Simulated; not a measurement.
# OSnBa3, r2SCAN: a self-consistent calculation at fixed positions

Program: an electronic-structure code (development build), plane waves with its own PAW datasets. The cell is strained, with displaced atoms. It was generated, and needn't be a real material.

## Input

Lengths are in Å, energies in eV and positions fractional. Keys for the starting density, mixing and convergence are left out.

```yaml
crystal:
  lattice:
    - [5.398946, 0.017826, 0.078475]
    - [0.017826, 5.603366, 0.010392]
    - [0.078475, 0.010392, 5.634586]
  atoms:
    - { symbol: O, position: [0.502357, 0.487077, 0.494581] }
    - { symbol: Sn, position: [0.026628, 0.994716, 0.994752] }
    - { symbol: Ba, position: [0.015445, 0.5234, 0.479994] }
    - { symbol: Ba, position: [0.504982, 0.994008, 0.516373] }
    - { symbol: Ba, position: [0.486893, 0.492645, 0.001371] }
kpoints:
  mp_grid: { grid: [4, 3, 3], shift: [0.5, 0.5, 0.0] }
magnetization:
  spin_polarized: false
scf:
  occupations: { method: fermi_dirac, width: 0.0263 }
  lower_state_search: "off"
hamiltonian:
  pseudopotentials: { kind: paw }
  xc: r2scan
basis:
  ecutwfc: 500
```

## Result

- Free energy: -24505.9772 eV per cell, -4901.1954 eV per atom (its zero depends on the PAW datasets)
- Energy extrapolated to zero smearing: -24505.9772 eV per cell
- Valence electrons: 50
- k-points at the start of the run: 18
- Spin: not polarised

Electrons near each atom are the smooth valence density's integral over a sphere (radii in Å: O 0.95, Sn 1.40, Ba 1.40). The spheres may overlap, only waves up to 11 Å⁻¹ are summed, and the values aren't ionic charges.

| Atom | Electrons |
|---|---|
| O 1 | 5.61 |
| Sn 2 | 12.21 |
| Ba 3 | 7.38 |
| Ba 4 | 7.36 |
| Ba 5 | 7.36 |

Long-wave Fourier components of the smooth valence density, as the integral over the cell of the density times exp(-iG·r), in electrons:

| h k l | d, Å | Re | Im |
|---|---|---|---|
| 0 0 1 | 5.633 | -0.55 | -0.02 |
| 0 1 0 | 5.603 | -0.57 | 0.89 |
| 1 0 0 | 5.397 | -0.79 | -2.89 |
| 0 1 1 | 3.980 | 10.3 | 1.32 |
| 0 1 -1 | 3.966 | 10.2 | -2.10 |
| 1 0 1 | 3.954 | 10.2 | -2.43 |
| 1 1 0 | 3.900 | 10.3 | 0.83 |
| 1 -1 0 | 3.875 | 10.0 | -2.22 |
| 1 0 -1 | 3.843 | 10.1 | -1.25 |
| 1 1 1 | 3.241 | 15.4 | -1.74 |
| 1 -1 1 | 3.220 | 15.1 | -1.03 |
| 1 1 -1 | 3.172 | 14.5 | -2.01 |
| 1 -1 -1 | 3.166 | 14.7 | -1.35 |
| 0 0 2 | 2.816 | 20.9 | 0.89 |

This state isn't known to be the ground state.
